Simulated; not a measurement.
# SnLuAuMgPbLi2, PBE: a self-consistent calculation at fixed positions

Program: an electronic-structure code (development build), plane waves with its own PAW datasets. The cell is a stack of two films. It was generated, and needn't be a real material.

## Input

Lengths are in Å, energies in eV and positions fractional. Keys for the starting density, mixing and convergence are left out.

```yaml
crystal:
  lattice:
    - [6.68425, -0.001253, 0.000191]
    - [-0.000886, 4.728904, -0.000715]
    - [0.000159, -0.000842, 5.565085]
  atoms:
    - { symbol: Sn, position: [0.762176, 0.24238, 0.211744] }
    - { symbol: Lu, position: [0.309357, 0.163203, 0.224231] }
    - { symbol: Au, position: [0.974624, 0.741246, 0.200805] }
    - { symbol: Mg, position: [0.07255, 0.291293, 0.666818] }
    - { symbol: Pb, position: [0.623632, 0.30947, 0.663149] }
    - { symbol: Li, position: [0.310922, 0.74841, 0.819919] }
    - { symbol: Li, position: [0.854132, 0.761778, 0.727328] }
kpoints:
  mp_grid: { grid: [3, 4, 3], shift: [0.5, 0.0, 0.0] }
magnetization:
  spin_polarized: false
scf:
  occupations: { method: fermi_dirac }
  lower_state_search: "off"
hamiltonian:
  pseudopotentials: { kind: paw }
  xc: pbe
basis:
  ecutwfc: 420
```

## Result

- Free energy: -48145.3623 eV per cell, -6877.9089 eV per atom (its zero depends on the PAW datasets)
- Energy extrapolated to zero smearing: -48145.2903 eV per cell
- Valence electrons: 88
- k-points at the start of the run: 19
- Spin: not polarised

Electrons near each atom are the smooth valence density's integral over a sphere (radii in Å: Sn 1.40, Lu 1.40, Au 1.40, Mg 1.40, Pb 1.40, Li 1.40). The spheres may overlap, only waves up to 11 Å⁻¹ are summed, and the values aren't ionic charges.

| Atom | Electrons |
|---|---|
| Sn 1 | 12.31 |
| Lu 2 | 22.74 |
| Au 3 | 17.81 |
| Mg 4 | 8.88 |
| Pb 5 | 12.16 |
| Li 6 | 2.55 |
| Li 7 | 2.70 |

Long-wave Fourier components of the smooth valence density, as its integral over the cell times exp(-iG·r), in electrons:

| h k l | d, Å | Re | Im |
|---|---|---|---|
| 1 0 0 | 6.684 | 9.74 | -2.03 |
| 0 0 1 | 5.565 | 1.68 | -26.5 |
| 0 1 0 | 4.729 | 4.62 | -26.5 |
| 1 0 1 | 4.277 | -5.94 | -9.53 |
| 1 0 -1 | 4.277 | 12.0 | 3.93 |
| 1 -1 0 | 3.861 | 1.24 | -29.5 |
| 1 1 0 | 3.860 | -8.47 | 8.73 |
| 0 1 -1 | 3.604 | 6.60 | 21.5 |
| 0 1 1 | 3.603 | 1.58 | -5.86 |
| 2 0 0 | 3.342 | -7.16 | 6.55 |
| 1 -1 1 | 3.173 | -23.9 | -10.1 |
| 1 -1 -1 | 3.172 | 24.0 | -0.05 |
| 1 1 -1 | 3.172 | -11.6 | -9.89 |
| 1 1 1 | 3.171 | 7.61 | 17.3 |

This state isn't known to be the ground state.
